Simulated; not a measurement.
# O11Sr4Cu2Te2, a composed functional: a self-consistent calculation at fixed positions

Program: an electronic-structure code (development build), plane waves with its own PAW datasets. The cell is a crystal's, with a point defect. It was generated, and needn't be a real material.

## Input

Lengths are in Å, energies in eV and positions fractional. Keys for the starting density, mixing and convergence are left out.

```yaml
crystal:
  lattice:
    - [-2.680538, 2.663725, 4.261669]
    - [5.37511, 0.044218, -0.019362]
    - [2.768974, 8.264168, -4.380054]
  atoms:
    - { symbol: O, position: [0.093455, 0.303245, 0.086768] }
    - { symbol: O, position: [0.153958, 0.785344, 0.136072] }
    - { symbol: O, position: [0.63451, 0.792653, 0.653758] }
    - { symbol: O, position: [0.386825, 0.705565, 0.398301] }
    - { symbol: O, position: [0.904864, 0.707728, 0.891885] }
    - { symbol: O, position: [0.342492, 0.177901, 0.35054] }
    - { symbol: O, position: [0.812566, 0.177275, 0.85206] }
    - { symbol: O, position: [0.372209, 0.25298, 0.874145] }
    - { symbol: O, position: [0.927287, 0.266334, 0.371972] }
    - { symbol: O, position: [0.070306, 0.741347, 0.630876] }
    - { symbol: O, position: [0.574411, 0.732079, 0.138642] }
    - { symbol: Sr, position: [0.129705, 0.234111, 0.635698] }
    - { symbol: Sr, position: [0.642198, 0.235647, 0.121699] }
    - { symbol: Sr, position: [0.377982, 0.744479, 0.878695] }
    - { symbol: Sr, position: [0.89812, 0.751966, 0.377191] }
    - { symbol: Cu, position: [0.986881, 0.974541, 0.001726], spin: 1.0 }
    - { symbol: Cu, position: [0.499035, 0.035462, 0.489289], spin: 1.0 }
    - { symbol: Te, position: [0.231379, 0.520116, 0.240666] }
    - { symbol: Te, position: [0.764779, 0.49343, 0.756208] }
kpoints:
  mp_grid: { grid: [4, 4, 2], shift: [0.0, 0.5, 0.0] }
magnetization:
  spin_polarized: true
scf:
  occupations: { method: fermi_dirac }
hamiltonian:
  pseudopotentials: { kind: paw }
  xc: { exchange: r2scan, correlation: pbe }
total_charge: 1
basis:
  ecutwfc: 500
```

## Result

- Free energy: -47740.8434 eV per cell, -2512.6760 eV per atom (its zero depends on the PAW datasets)
- Energy extrapolated to zero smearing: -47740.8151 eV per cell
- Valence electrons: 175
- k-points at the start of the run: 16
- Spin: collinear
- Total spin moment of the cell: about 1.2 μB

Electrons near each atom are the smooth valence density's integral over a sphere (radii in Å: O 0.95, Sr 1.40, Cu 1.40, Te 1.40). The spheres may overlap, only waves up to 11 Å⁻¹ are summed, and the values aren't ionic charges. The spin moments are the program's own, from other spheres that don't overlap.

| Atom | Electrons | Spin moment, μB |
|---|---|---|
| O 1 | 5.74 | 0.07 |
| O 2 | 5.99 | 0.04 |
| O 3 | 5.68 | -0.05 |
| O 4 | 5.72 | 0.07 |
| O 5 | 5.83 | 0.04 |
| O 6 | 5.74 | 0.06 |
| O 7 | 5.85 | 0.00 |
| O 8 | 5.64 | -0.07 |
| O 9 | 5.77 | 0.03 |
| O 10 | 5.79 | -0.03 |
| O 11 | 5.78 | 0.02 |
| Sr 12 | 8.00 | 0.00 |
| Sr 13 | 8.04 | 0.00 |
| Sr 14 | 8.06 | 0.00 |
| Sr 15 | 8.02 | 0.00 |
| Cu 16 | 18.93 | 0.67 |
| Cu 17 | 18.85 | 0.43 |
| Te 18 | 15.43 | 0.00 |
| Te 19 | 15.07 | -0.01 |

Long-wave Fourier components of the smooth valence density, as its integral over the cell times exp(-iG·r), in electrons:

| h k l | d, Å | Re | Im |
|---|---|---|---|
| 0 0 1 | 9.301 | 7.40 | -3.70 |
| 1 0 0 | 5.015 | 8.05 | -3.97 |
| 0 0 2 | 4.651 | 6.71 | 7.26 |
| 0 1 1 | 4.651 | -3.42 | 1.85 |
| 1 -1 0 | 4.611 | -3.94 | 0.52 |
| 1 -1 -1 | 4.566 | 5.20 | -5.11 |
| 1 0 1 | 4.561 | 2.59 | 6.52 |
| 0 1 0 | 4.538 | 11.0 | 6.13 |
| 1 0 -1 | 4.281 | 46.6 | 1.02 |
| 0 1 2 | 3.862 | 51.0 | 0.51 |
| 1 -1 1 | 3.800 | 40.5 | 7.64 |
| 1 -1 -2 | 3.727 | -4.22 | -0.55 |
| 0 1 -1 | 3.676 | -1.35 | 1.37 |
| 1 0 2 | 3.546 | -2.27 | -6.26 |

This state isn't known to be the ground state.
